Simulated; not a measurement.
# TePb, PBE: a self-consistent calculation at fixed positions

Program: an electronic-structure code (development build), plane waves with its own PAW datasets. The cell is a crystal's, with a point defect. It was generated, and needn't be a real material.

## Input

Lengths are in Å, energies in eV and positions fractional. Keys for the starting density, mixing and convergence are left out.

```yaml
crystal:
  lattice:
    - [0.082507, 3.266009, 3.29915]
    - [3.338822, 0.033902, 3.347755]
    - [3.34059, 3.316382, 0.032134]
  atoms:
    - { symbol: Te, position: [0.253038, 0.246772, 0.252166] }
    - { symbol: Pb, position: [0.985298, 0.012255, 0.997856] }
kpoints:
  mp_grid: { grid: [5, 5, 5], shift: [0.0, 0.5, 0.5] }
magnetization:
  spin_polarized: false
scf:
  occupations: { method: fermi_dirac }
  lower_state_search: "off"
hamiltonian:
  pseudopotentials: { kind: paw }
  xc: pbe
basis:
  ecutwfc: 420
```

## Result

- Free energy: -18885.7559 eV per cell, -9442.8779 eV per atom (its zero depends on the PAW datasets)
- Energy extrapolated to zero smearing: -18885.7490 eV per cell
- Valence electrons: 30
- k-points at the start of the run: 63
- Spin: not polarised

Electrons near each atom are the smooth valence density's integral over a sphere (radii in Å: Te 1.40, Pb 1.40). The spheres may overlap, only waves up to 11 Å⁻¹ are summed, and the values aren't ionic charges.

| Atom | Electrons |
|---|---|
| Te 1 | 14.28 |
| Pb 2 | 12.13 |

Long-wave Fourier components of the smooth valence density, as its integral over the cell times exp(-iG·r), in electrons:

| h k l | d, Å | Re | Im |
|---|---|---|---|
| 1 1 1 | 3.860 | 9.40 | 11.6 |
| 0 0 1 | 3.810 | 9.02 | -11.2 |
| 0 1 0 | 3.807 | 9.37 | -12.0 |
| 1 0 0 | 3.733 | 8.78 | -10.3 |
| 1 1 0 | 3.307 | -1.95 | 0.11 |
| 0 1 1 | 3.297 | -1.97 | -0.58 |
| 1 0 1 | 3.273 | -1.98 | 1.18 |
| 1 2 1 | 2.364 | 13.0 | -0.21 |
| 1 1 2 | 2.353 | 12.9 | 0.04 |
| 0 1 -1 | 2.333 | 12.7 | -0.25 |
| 2 1 1 | 2.320 | 12.6 | 0.42 |
| 1 0 -1 | 2.307 | 12.5 | 0.38 |
| 1 -1 0 | 2.294 | 12.4 | 0.61 |
| 1 2 2 | 2.014 | 4.28 | -6.15 |

This state isn't known to be the ground state.
